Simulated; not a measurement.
# I8Pd4, r2SCAN: a self-consistent calculation at fixed positions

Program: an electronic-structure code (development build), plane waves with its own PAW datasets. The cell is a slab in vacuum. It was generated, and needn't be a real material.

## Input

Lengths are in Å, energies in eV and positions fractional. Keys for the starting density, mixing and convergence are left out.

```yaml
crystal:
  lattice:
    - [6.752982, 0.0, 0.0]
    - [-0.043457, -8.785179, 0.0]
    - [0.0, 0.0, 22.36847349]
  atoms:
    - { symbol: I, position: [0.165579, 0.092763, 0.45655048] }
    - { symbol: I, position: [0.17165, 0.591393, 0.46145997] }
    - { symbol: I, position: [0.651347, 0.907317, 0.44709024] }
    - { symbol: I, position: [0.696223, 0.409352, 0.45772964] }
    - { symbol: I, position: [0.07295, 0.366592, 0.61205566] }
    - { symbol: I, position: [0.071599, 0.861771, 0.5926547] }
    - { symbol: I, position: [0.558691, 0.714434, 0.5889113] }
    - { symbol: I, position: [0.557216, 0.193728, 0.62000089] }
    - { symbol: Pd, position: [0.903382, 0.680443, 0.5249891] }
    - { symbol: Pd, position: [0.470439, 0.122548, 0.37999911] }
    - { symbol: Pd, position: [0.966568, 0.384273, 0.38218419] }
    - { symbol: Pd, position: [0.339492, 0.891835, 0.53056457] }
kpoints:
  mp_grid: { grid: [3, 2, 1], shift: [0.5, 0.0, 0.0] }
magnetization:
  spin_polarized: false
scf:
  occupations: { method: methfessel_paxton, width: 0.1115 }
  lower_state_search: "off"
hamiltonian:
  pseudopotentials: { kind: paw }
  xc: r2scan
efield:
  axis: 3
  dipole_correction: true
  amplitude: 0.035
basis:
  ecutwfc: 500
```

## Result

- Free energy: -88162.8961 eV per cell, -7346.9080 eV per atom (its zero depends on the PAW datasets)
- Energy extrapolated to zero smearing: -88162.8949 eV per cell
- Valence electrons: 208
- k-points at the start of the run: 4
- Spin: not polarised

Electrons near each atom are the smooth valence density's integral over a sphere (radii in Å: I 1.40, Pd 1.40). The spheres may overlap, only waves up to 11 Å⁻¹ are summed, and the values aren't ionic charges.

| Atom | Electrons |
|---|---|
| I 1 | 15.05 |
| I 2 | 15.11 |
| I 3 | 15.04 |
| I 4 | 15.04 |
| I 5 | 14.91 |
| I 6 | 15.29 |
| I 7 | 15.09 |
| I 8 | 14.91 |
| Pd 9 | 17.34 |
| Pd 10 | 17.04 |
| Pd 11 | 17.10 |
| Pd 12 | 17.51 |

Long-wave Fourier components of the smooth valence density, as the integral over the cell of the density times exp(-iG·r), in electrons:

| h k l | d, Å | Re | Im |
|---|---|---|---|
| 0 0 1 | 22.369 | -179 | 4.12 |
| 0 0 2 | 11.184 | 108 | -4.73 |
| 0 1 0 | 8.785 | 6.91 | 3.75 |
| 0 1 1 | 8.177 | -22.7 | -10.8 |
| 0 1 -1 | 8.177 | 10.2 | -12.8 |
| 0 0 3 | 7.456 | -27.2 | 0.40 |
| 0 1 2 | 6.909 | 33.0 | 27.6 |
| 0 1 -2 | 6.909 | -24.0 | 32.0 |
| 1 0 0 | 6.753 | 4.47 | -6.36 |
| 1 0 1 | 6.465 | -1.44 | 6.29 |
| 1 0 -1 | 6.465 | -9.16 | 6.02 |
| 1 0 2 | 5.781 | 0.31 | -6.23 |
| 1 0 -2 | 5.781 | 13.7 | -4.86 |
| 0 1 3 | 5.685 | -35.2 | -40.5 |

This state isn't known to be the ground state.
